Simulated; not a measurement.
# HGeSrGa, a composed functional: a self-consistent calculation at fixed positions

Program: an electronic-structure code (development build), plane waves with its own PAW datasets. The cell is disordered. It was generated, and needn't be a real material.

## Input

Lengths are in Å, energies in eV and positions fractional. Keys for the starting density, mixing and convergence are left out.

```yaml
crystal:
  lattice:
    - [3.734688, 0.488971, -0.70813]
    - [-0.506132, 5.606227, 0.643459]
    - [-0.430119, -0.334182, 4.19838]
  atoms:
    - { symbol: H, position: [0.342223, 0.785422, 0.106298] }
    - { symbol: Ge, position: [0.238334, 0.43242, 0.166758] }
    - { symbol: Sr, position: [0.618666, 0.095634, 0.794348] }
    - { symbol: Ga, position: [0.85069, 0.638324, 0.505902] }
kpoints:
  mp_grid: { grid: [5, 3, 5], shift: [0.5, 0.0, 0.0] }
magnetization:
  spin_polarized: false
scf:
  occupations: { method: fermi_dirac }
  lower_state_search: "off"
hamiltonian:
  pseudopotentials: { kind: paw }
  xc: { exchange: r2scan, correlation: pbe }
basis:
  ecutwfc: 500
```

## Result

- Free energy: -11662.5105 eV per cell, -2915.6276 eV per atom (its zero depends on the PAW datasets)
- Energy extrapolated to zero smearing: -11662.4869 eV per cell
- Valence electrons: 38
- k-points at the start of the run: 38
- Spin: not polarised

Electrons near each atom are the smooth valence density's integral over a sphere (radii in Å: H 0.66, Ge 1.40, Sr 1.40, Ga 1.40). The spheres may overlap, only waves up to 11 Å⁻¹ are summed, and the values aren't ionic charges.

| Atom | Electrons |
|---|---|
| H 1 | 0.57 |
| Ge 2 | 12.87 |
| Sr 3 | 8.06 |
| Ga 4 | 11.86 |

Long-wave Fourier components of the smooth valence density, as its integral over the cell times exp(-iG·r), in electrons:

| h k l | d, Å | Re | Im |
|---|---|---|---|
| 0 1 0 | 5.657 | -12.3 | 0.29 |
| 0 0 1 | 4.043 | -2.51 | -3.90 |
| 1 0 0 | 3.663 | 2.14 | 0.61 |
| 0 1 1 | 3.372 | 2.14 | 2.11 |
| 1 0 -1 | 3.226 | 6.08 | -8.49 |
| 0 1 -1 | 3.213 | 3.48 | -21.1 |
| 1 1 0 | 3.121 | -14.6 | 12.3 |
| 1 -1 0 | 3.030 | 0.28 | 1.12 |
| 0 2 0 | 2.829 | 5.56 | -5.09 |
| 1 -1 -1 | 2.818 | -9.52 | 19.5 |
| 1 1 -1 | 2.788 | 3.67 | 2.95 |
| 1 0 1 | 2.388 | -15.2 | -12.8 |
| 0 2 1 | 2.376 | 12.7 | 6.73 |
| 1 2 0 | 2.275 | 13.2 | -7.08 |

This state isn't known to be the ground state.
